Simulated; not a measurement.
# P4GeMn3, PBE: a self-consistent calculation at fixed positions

Program: an electronic-structure code (development build), plane waves with its own PAW datasets. The cell is a stack of two films. It was generated, and needn't be a real material.

## Input

Lengths are in Å, energies in eV and positions fractional. Keys for the starting density, mixing and convergence are left out.

```yaml
crystal:
  lattice:
    - [3.637217, 0.010128, -0.038094]
    - [-0.011655, -4.165544, 0.000796]
    - [-0.1072, -0.001946, 10.171762]
  atoms:
    - { symbol: P, position: [0.332998, 0.432936, 0.172443] }
    - { symbol: P, position: [0.845542, 0.944527, 0.35892] }
    - { symbol: P, position: [0.329887, 0.62759, 0.363169] }
    - { symbol: P, position: [0.824537, 0.098126, 0.147665] }
    - { symbol: Ge, position: [0.339183, 0.769529, 0.682405] }
    - { symbol: Mn, position: [0.82848, 0.2333, 0.672134] }
    - { symbol: Mn, position: [0.885187, 0.759385, 0.863303] }
    - { symbol: Mn, position: [0.340848, 0.268103, 0.883817] }
kpoints:
  mp_grid: { grid: [5, 4, 2], shift: [0.5, 0.5, 0.5] }
magnetization:
  spin_polarized: false
scf:
  occupations: { method: fermi_dirac }
  lower_state_search: "off"
hamiltonian:
  pseudopotentials: { kind: paw }
  xc: pbe
basis:
  ecutwfc: 420
```

## Result

- Free energy: -19007.5392 eV per cell, -2375.9424 eV per atom (its zero depends on the PAW datasets)
- Energy extrapolated to zero smearing: -19007.3059 eV per cell
- Valence electrons: 79
- k-points at the start of the run: 20
- Spin: not polarised

Electrons near each atom are the smooth valence density's integral over a sphere (radii in Å: P 1.39, Ge 1.40, Mn 1.40). The spheres may overlap, only waves up to 11 Å⁻¹ are summed, and the values aren't ionic charges.

| Atom | Electrons |
|---|---|
| P 1 | 4.75 |
| P 2 | 4.68 |
| P 3 | 4.82 |
| P 4 | 4.57 |
| Ge 5 | 12.87 |
| Mn 6 | 14.10 |
| Mn 7 | 14.24 |
| Mn 8 | 14.07 |

Long-wave Fourier components of the smooth valence density, as its integral over the cell times exp(-iG·r), in electrons:

| h k l | d, Å | Re | Im |
|---|---|---|---|
| 0 0 1 | 10.170 | 6.89 | 31.0 |
| 0 0 2 | 5.085 | -19.8 | 6.65 |
| 0 1 0 | 4.165 | 2.41 | -0.63 |
| 0 1 1 | 3.855 | -2.55 | -1.30 |
| 0 1 -1 | 3.854 | -1.26 | -5.01 |
| 1 0 0 | 3.637 | 2.29 | -1.12 |
| 1 0 -1 | 3.447 | 1.01 | -4.84 |
| 1 0 1 | 3.402 | 0.57 | -0.74 |
| 0 0 3 | 3.390 | 4.49 | 7.89 |
| 0 1 2 | 3.223 | -6.48 | -4.91 |
| 0 1 -2 | 3.222 | 3.81 | -0.77 |
| 1 0 -2 | 2.988 | -4.66 | -3.52 |
| 1 0 2 | 2.929 | 2.58 | 0.63 |
| 1 -1 0 | 2.747 | 0.97 | 2.67 |

This state isn't known to be the ground state.
